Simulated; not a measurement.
# Rh8B4, PBE: a self-consistent calculation at fixed positions

Program: an electronic-structure code (development build), plane waves with its own PAW datasets. The cell is a slab in vacuum. It was generated, and needn't be a real material.

## Input

Lengths are in Å, energies in eV and positions fractional. Keys for the starting density, mixing and convergence are left out.

```yaml
crystal:
  lattice:
    - [5.440269, 0.0, 0.0]
    - [-0.057967, -7.443296, 0.0]
    - [0.0, 0.0, 14.025594]
  atoms:
    - { symbol: Rh, position: [0.167662, 0.586222, 0.070986] }
    - { symbol: Rh, position: [0.32203, 0.067852, 0.212656] }
    - { symbol: Rh, position: [0.664157, 0.921647, 0.074422] }
    - { symbol: Rh, position: [0.824351, 0.416604, 0.212307] }
    - { symbol: Rh, position: [0.024418, 0.197423, 0.070233] }
    - { symbol: Rh, position: [0.467649, 0.69815, 0.215214] }
    - { symbol: Rh, position: [0.524326, 0.29886, 0.068869] }
    - { symbol: Rh, position: [0.967685, 0.78699, 0.212049] }
    - { symbol: B, position: [0.729135, 0.591986, 0.076527] }
    - { symbol: B, position: [0.758958, 0.104582, 0.212462] }
    - { symbol: B, position: [0.228166, 0.897011, 0.072014] }
    - { symbol: B, position: [0.254846, 0.401645, 0.213602] }
kpoints:
  mp_grid: { grid: [4, 3, 1], shift: [0.5, 0.5, 0.0] }
magnetization:
  spin_polarized: false
scf:
  occupations: { method: fermi_dirac }
  lower_state_search: "off"
hamiltonian:
  pseudopotentials: { kind: paw }
  xc: pbe
basis:
  ecutwfc: 420
```

## Result

- Free energy: -51833.4424 eV per cell, -4319.4535 eV per atom (its zero depends on the PAW datasets)
- Energy extrapolated to zero smearing: -51833.1278 eV per cell
- Valence electrons: 148
- k-points at the start of the run: 6
- Spin: not polarised

Electrons near each atom are the smooth valence density's integral over a sphere (radii in Å: Rh 1.40, B 1.15). The spheres may overlap, only waves up to 11 Å⁻¹ are summed, and the values aren't ionic charges.

| Atom | Electrons |
|---|---|
| Rh 1 | 16.01 |
| Rh 2 | 15.97 |
| Rh 3 | 15.99 |
| Rh 4 | 16.04 |
| Rh 5 | 15.95 |
| Rh 6 | 15.97 |
| Rh 7 | 15.94 |
| Rh 8 | 15.97 |
| B 9 | 2.30 |
| B 10 | 2.27 |
| B 11 | 2.31 |
| B 12 | 2.24 |

Long-wave Fourier components of the smooth valence density, as its integral over the cell times exp(-iG·r), in electrons:

| h k l | d, Å | Re | Im |
|---|---|---|---|
| 0 0 1 | 14.026 | 81.6 | -101 |
| 0 1 0 | 7.443 | -0.14 | 1.39 |
| 0 0 2 | 7.013 | -18.1 | -82.4 |
| 0 1 1 | 6.575 | 8.08 | -7.18 |
| 0 1 -1 | 6.575 | -7.40 | -7.67 |
| 1 0 0 | 5.440 | -0.01 | -0.26 |
| 0 1 2 | 5.104 | -1.94 | -18.4 |
| 0 1 -2 | 5.104 | 3.24 | -17.3 |
| 1 0 1 | 5.072 | 0.21 | -0.23 |
| 1 0 -1 | 5.072 | 0.04 | -0.19 |
| 0 0 3 | 4.675 | -25.2 | -12.5 |
| 1 -1 0 | 4.409 | -7.99 | -1.07 |
| 1 1 0 | 4.376 | -4.52 | -1.07 |
| 1 0 2 | 4.298 | 0.31 | -0.74 |

This state isn't known to be the ground state.
